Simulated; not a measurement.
# Cl10Li2Tm4, r2SCAN: a self-consistent calculation at fixed positions

Program: an electronic-structure code (development build), plane waves with its own PAW datasets. The cell is strained, with displaced atoms. It was generated, and needn't be a real material.

## Input

Lengths are in Å, energies in eV and positions fractional. Keys for the starting density, mixing and convergence are left out.

```yaml
crystal:
  lattice:
    - [-0.039464, 6.581497, -0.012903]
    - [7.454179, -3.33711, 0.032595]
    - [0.646964, 0.009925, -6.97399]
  atoms:
    - { symbol: Cl, position: [0.295682, 0.42543, 0.677788] }
    - { symbol: Cl, position: [0.863373, 0.576327, 0.841077] }
    - { symbol: Cl, position: [0.710173, 0.569874, 0.311485] }
    - { symbol: Cl, position: [0.14812, 0.467407, 0.178416] }
    - { symbol: Cl, position: [0.53427, 0.811668, 0.930665] }
    - { symbol: Cl, position: [0.69468, 0.191046, 0.569898] }
    - { symbol: Cl, position: [0.467281, 0.199406, 0.067094] }
    - { symbol: Cl, position: [0.288454, 0.809291, 0.422026] }
    - { symbol: Cl, position: [0.090318, 0.033324, 0.747051] }
    - { symbol: Cl, position: [0.946698, 0.019508, 0.244654] }
    - { symbol: Li, position: [0.49904, 0.499536, 0.001214] }
    - { symbol: Li, position: [0.990942, 0.475238, 0.518023] }
    - { symbol: Tm, position: [0.660252, 0.771518, 0.58174] }
    - { symbol: Tm, position: [0.86264, 0.198192, 0.945396] }
    - { symbol: Tm, position: [0.319666, 0.186476, 0.432311] }
    - { symbol: Tm, position: [0.112228, 0.798972, 0.064293] }
kpoints:
  mp_grid: { grid: [3, 3, 3], shift: [0.0, 0.0, 0.0] }
magnetization:
  spin_polarized: false
scf:
  occupations: { method: fermi_dirac, width: 0.0323 }
  lower_state_search: standard
hamiltonian:
  pseudopotentials: { kind: paw }
  xc: r2scan
basis:
  ecutwfc: 500
```

## Result

- Free energy: -62971.4000 eV per cell, -3935.7125 eV per atom (its zero depends on the PAW datasets)
- Energy extrapolated to zero smearing: -62971.2390 eV per cell
- Valence electrons: 168
- k-points at the start of the run: 14
- Spin: not polarised

Electrons near each atom are the smooth valence density's integral over a sphere (radii in Å: Cl 1.28, Li 1.40, Tm 1.40). The spheres may overlap, only waves up to 11 Å⁻¹ are summed, and the values aren't ionic charges.

| Atom | Electrons |
|---|---|
| Cl 1 | 6.31 |
| Cl 2 | 6.34 |
| Cl 3 | 6.30 |
| Cl 4 | 6.29 |
| Cl 5 | 6.30 |
| Cl 6 | 6.31 |
| Cl 7 | 6.31 |
| Cl 8 | 6.29 |
| Cl 9 | 6.34 |
| Cl 10 | 6.34 |
| Li 11 | 2.82 |
| Li 12 | 2.71 |
| Tm 13 | 20.88 |
| Tm 14 | 20.89 |
| Tm 15 | 20.96 |
| Tm 16 | 20.92 |

Long-wave Fourier components of the smooth valence density, as its integral over the cell times exp(-iG·r), in electrons:

| h k l | d, Å | Re | Im |
|---|---|---|---|
| 0 1 0 | 7.405 | 17.3 | 0.40 |
| 0 0 1 | 6.976 | 2.97 | -0.06 |
| 1 -1 0 | 6.042 | 12.2 | -3.88 |
| 1 0 0 | 5.986 | 8.97 | -0.45 |
| 0 1 1 | 5.319 | -0.24 | -0.61 |
| 0 1 -1 | 4.866 | 2.35 | 1.93 |
| 1 -1 -1 | 4.643 | -8.75 | -1.73 |
| 1 0 1 | 4.634 | 11.1 | 0.85 |
| 1 -1 1 | 4.495 | -55.1 | 3.62 |
| 1 0 -1 | 4.457 | 57.5 | 8.35 |
| 1 -2 0 | 3.973 | -1.12 | -6.34 |
| 1 1 0 | 3.925 | -1.57 | -4.75 |
| 0 2 0 | 3.702 | -46.4 | -12.0 |
| 1 -2 -1 | 3.560 | -58.6 | 4.73 |

This state isn't known to be the ground state.
